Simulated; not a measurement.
# P4B4, PBE: a self-consistent calculation at fixed positions

Program: an electronic-structure code (development build), plane waves with its own PAW datasets. The cell is a crystal's, with a point defect. It was generated, and needn't be a real material.

## Input

Lengths are in Å, energies in eV and positions fractional. Keys for the starting density, mixing and convergence are left out.

```yaml
crystal:
  lattice:
    - [-2.348278, 2.263876, 4.612874]
    - [2.201922, -2.257316, 4.536416]
    - [2.252348, 2.237844, -0.034949]
  atoms:
    - { symbol: P, position: [0.126163, 0.12204, 0.498357] }
    - { symbol: P, position: [0.129014, 0.622593, 0.99288] }
    - { symbol: B, position: [0.62445, 0.133009, 0.997978] }
    - { symbol: P, position: [0.621252, 0.628057, 0.499349] }
    - { symbol: B, position: [0.999715, 0.999947, 0.997195] }
    - { symbol: B, position: [0.003234, 0.500699, 0.509369] }
    - { symbol: P, position: [0.506102, 0.999313, 0.505729] }
    - { symbol: B, position: [0.504655, 0.496884, 0.996277] }
kpoints:
  mp_grid: { grid: [4, 4, 6], shift: [0.5, 0.0, 0.0] }
magnetization:
  spin_polarized: false
scf:
  occupations: { method: fermi_dirac }
  lower_state_search: "off"
hamiltonian:
  pseudopotentials: { kind: paw }
  xc: pbe
basis:
  ecutwfc: 420
```

## Result

- Free energy: -3647.2386 eV per cell, -455.9048 eV per atom (its zero depends on the PAW datasets)
- Energy extrapolated to zero smearing: -3647.2384 eV per cell
- Valence electrons: 32
- k-points at the start of the run: 48
- Spin: not polarised

Electrons near each atom are the smooth valence density's integral over a sphere (radii in Å: P 1.39, B 1.15). The spheres may overlap, only waves up to 11 Å⁻¹ are summed, and the values aren't ionic charges.

| Atom | Electrons |
|---|---|
| P 1 | 5.39 |
| P 2 | 5.23 |
| B 3 | 3.04 |
| P 4 | 5.46 |
| B 5 | 3.17 |
| B 6 | 3.26 |
| P 7 | 5.67 |
| B 8 | 3.19 |

Long-wave Fourier components of the smooth valence density, as its integral over the cell times exp(-iG·r), in electrons:

| h k l | d, Å | Re | Im |
|---|---|---|---|
| 1 0 0 | 5.310 | -0.48 | -0.82 |
| 0 1 0 | 5.193 | 0.32 | 0.77 |
| 1 1 0 | 4.573 | -0.76 | -0.80 |
| 1 -1 0 | 3.207 | 0.01 | 0.08 |
| 0 0 1 | 3.174 | -0.76 | 0.31 |
| 2 1 0 | 2.779 | 0.35 | 0.24 |
| 1 0 -1 | 2.746 | 0.35 | -0.17 |
| 1 2 0 | 2.728 | -0.20 | -0.33 |
| 0 1 -1 | 2.717 | -0.40 | 0.06 |
| 1 0 1 | 2.704 | 0.36 | -0.07 |
| 0 1 1 | 2.700 | -0.46 | -0.08 |
| 2 0 0 | 2.655 | 4.93 | -5.39 |
| 1 1 -1 | 2.635 | 5.03 | 5.07 |
| 0 2 0 | 2.597 | 4.61 | -4.78 |

This state isn't known to be the ground state.
